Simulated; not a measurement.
# K2W2Pt, r2SCAN: a self-consistent calculation at fixed positions

Program: an electronic-structure code (development build), plane waves with its own PAW datasets. The cell is a crystal's, with a point defect. It was generated, and needn't be a real material.

## Input

Lengths are in Å, energies in eV and positions fractional. Keys for the starting density, mixing and convergence are left out.

```yaml
crystal:
  lattice:
    - [4.388966, -0.001227, 0.001897]
    - [-0.001227, 4.394537, -0.000769]
    - [0.003329, -0.00135, 7.70691]
  atoms:
    - { symbol: K, position: [0.987271, 0.584086, 0.652174] }
    - { symbol: K, position: [0.487323, 0.929965, 0.330944] }
    - { symbol: W, position: [0.99554, 0.492363, 0.246624] }
    - { symbol: W, position: [0.49213, 0.988196, 0.809116] }
    - { symbol: Pt, position: [0.942681, 0.08941, 0.034325] }
kpoints:
  mp_grid: { grid: [4, 4, 3], shift: [0.5, 0.5, 0.5] }
magnetization:
  spin_polarized: false
scf:
  occupations: { method: fermi_dirac }
  lower_state_search: "off"
hamiltonian:
  pseudopotentials: { kind: paw }
  xc: r2scan
basis:
  ecutwfc: 500
```

## Result

- Free energy: -36403.1999 eV per cell, -7280.6400 eV per atom (its zero depends on the PAW datasets)
- Energy extrapolated to zero smearing: -36403.0414 eV per cell
- Valence electrons: 64
- k-points at the start of the run: 24
- Spin: not polarised

Electrons near each atom are the smooth valence density's integral over a sphere (radii in Å: K 1.40, W 1.40, Pt 1.40). The spheres may overlap, only waves up to 11 Å⁻¹ are summed, and the values aren't ionic charges.

| Atom | Electrons |
|---|---|
| K 1 | 7.94 |
| K 2 | 7.98 |
| W 3 | 12.17 |
| W 4 | 11.96 |
| Pt 5 | 16.93 |

Long-wave Fourier components of the smooth valence density, as its integral over the cell times exp(-iG·r), in electrons:

| h k l | d, Å | Re | Im |
|---|---|---|---|
| 0 0 1 | 7.707 | 12.6 | -4.89 |
| 0 1 0 | 4.394 | 12.1 | -1.33 |
| 1 0 0 | 4.389 | 13.0 | 4.82 |
| 0 0 2 | 3.853 | -9.27 | -0.23 |
| 0 1 -1 | 3.818 | 17.1 | -15.6 |
| 0 1 1 | 3.817 | 11.4 | -3.34 |
| 1 0 1 | 3.815 | 9.16 | -5.72 |
| 1 0 -1 | 3.812 | 7.51 | 14.3 |
| 1 -1 0 | 3.106 | -17.3 | 8.16 |
| 1 1 0 | 3.105 | -13.2 | -4.06 |
| 0 1 -2 | 2.898 | 11.1 | -16.0 |
| 1 0 2 | 2.897 | 10.3 | -14.4 |
| 0 1 2 | 2.897 | 6.86 | 2.04 |
| 1 0 -2 | 2.894 | 5.43 | 21.3 |

This state isn't known to be the ground state.
